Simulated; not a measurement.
# Lu2Sr2Cu2S6, PBE: a self-consistent calculation at fixed positions

Program: an electronic-structure code (development build), plane waves with its own PAW datasets. The cell is a slab in vacuum. It was generated, and needn't be a real material.

## Input

Lengths are in Å, energies in eV and positions fractional. Keys for the starting density, mixing and convergence are left out.

```yaml
crystal:
  lattice:
    - [6.724273, 0.0, 0.0]
    - [1.362107, -11.064062, 0.0]
    - [0.0, 0.0, 12.244482]
  atoms:
    - { symbol: Lu, position: [0.123871, 0.06468, 0.164355] }
    - { symbol: Lu, position: [0.038458, 0.518963, 0.036199] }
    - { symbol: Sr, position: [0.533557, 0.250109, 0.02527] }
    - { symbol: Sr, position: [0.475063, 0.759127, 0.02074] }
    - { symbol: Cu, position: [0.174022, 0.346721, 0.22178] }
    - { symbol: Cu, position: [0.98365, 0.785046, 0.122208] }
    - { symbol: S, position: [0.412727, 0.17392, 0.279365] }
    - { symbol: S, position: [0.839584, 0.639757, 0.187464] }
    - { symbol: S, position: [0.799281, 0.98639, 0.093223] }
    - { symbol: S, position: [0.325414, 0.507222, 0.135263] }
    - { symbol: S, position: [0.916616, 0.296164, 0.106173] }
    - { symbol: S, position: [0.291575, 0.831132, 0.238892] }
kpoints:
  mp_grid: { grid: [3, 2, 1], shift: [0.5, 0.0, 0.0] }
magnetization:
  spin_polarized: false
scf:
  occupations: { method: fermi_dirac }
  lower_state_search: "off"
hamiltonian:
  pseudopotentials: { kind: paw }
  xc: pbe
basis:
  ecutwfc: 420
```

## Result

- Free energy: -55223.2473 eV per cell, -4601.9373 eV per atom (its zero depends on the PAW datasets)
- Energy extrapolated to zero smearing: -55223.1713 eV per cell
- Valence electrons: 144
- k-points at the start of the run: 4
- Spin: not polarised

Electrons near each atom are the smooth valence density's integral over a sphere (radii in Å: Lu 1.40, Sr 1.40, Cu 1.40, S 1.32). The spheres may overlap, only waves up to 11 Å⁻¹ are summed, and the values aren't ionic charges.

| Atom | Electrons |
|---|---|
| Lu 1 | 22.67 |
| Lu 2 | 23.09 |
| Sr 3 | 7.93 |
| Sr 4 | 7.93 |
| Cu 5 | 18.37 |
| Cu 6 | 18.49 |
| S 7 | 5.13 |
| S 8 | 5.30 |
| S 9 | 5.24 |
| S 10 | 5.40 |
| S 11 | 5.29 |
| S 12 | 5.11 |

Long-wave Fourier components of the smooth valence density, as its integral over the cell times exp(-iG·r), in electrons:

| h k l | d, Å | Re | Im |
|---|---|---|---|
| 0 0 1 | 12.245 | 85.4 | -88.7 |
| 0 1 0 | 11.064 | -7.61 | -4.13 |
| 0 1 1 | 8.209 | -20.7 | 1.89 |
| 0 1 -1 | 8.209 | -3.25 | 12.9 |
| 1 0 0 | 6.674 | 48.9 | -35.1 |
| 0 0 2 | 6.122 | -2.18 | -75.2 |
| 1 1 0 | 6.051 | -26.2 | 10.0 |
| 1 0 1 | 5.860 | 2.12 | -43.7 |
| 1 0 -1 | 5.860 | 64.3 | 25.3 |
| 0 2 0 | 5.532 | -1.07 | 2.21 |
| 1 -1 0 | 5.429 | 6.65 | -4.66 |
| 1 1 1 | 5.425 | -11.9 | 26.8 |
| 1 1 -1 | 5.425 | -12.5 | -2.80 |
| 0 1 2 | 5.357 | -13.0 | 12.6 |

This state isn't known to be the ground state.
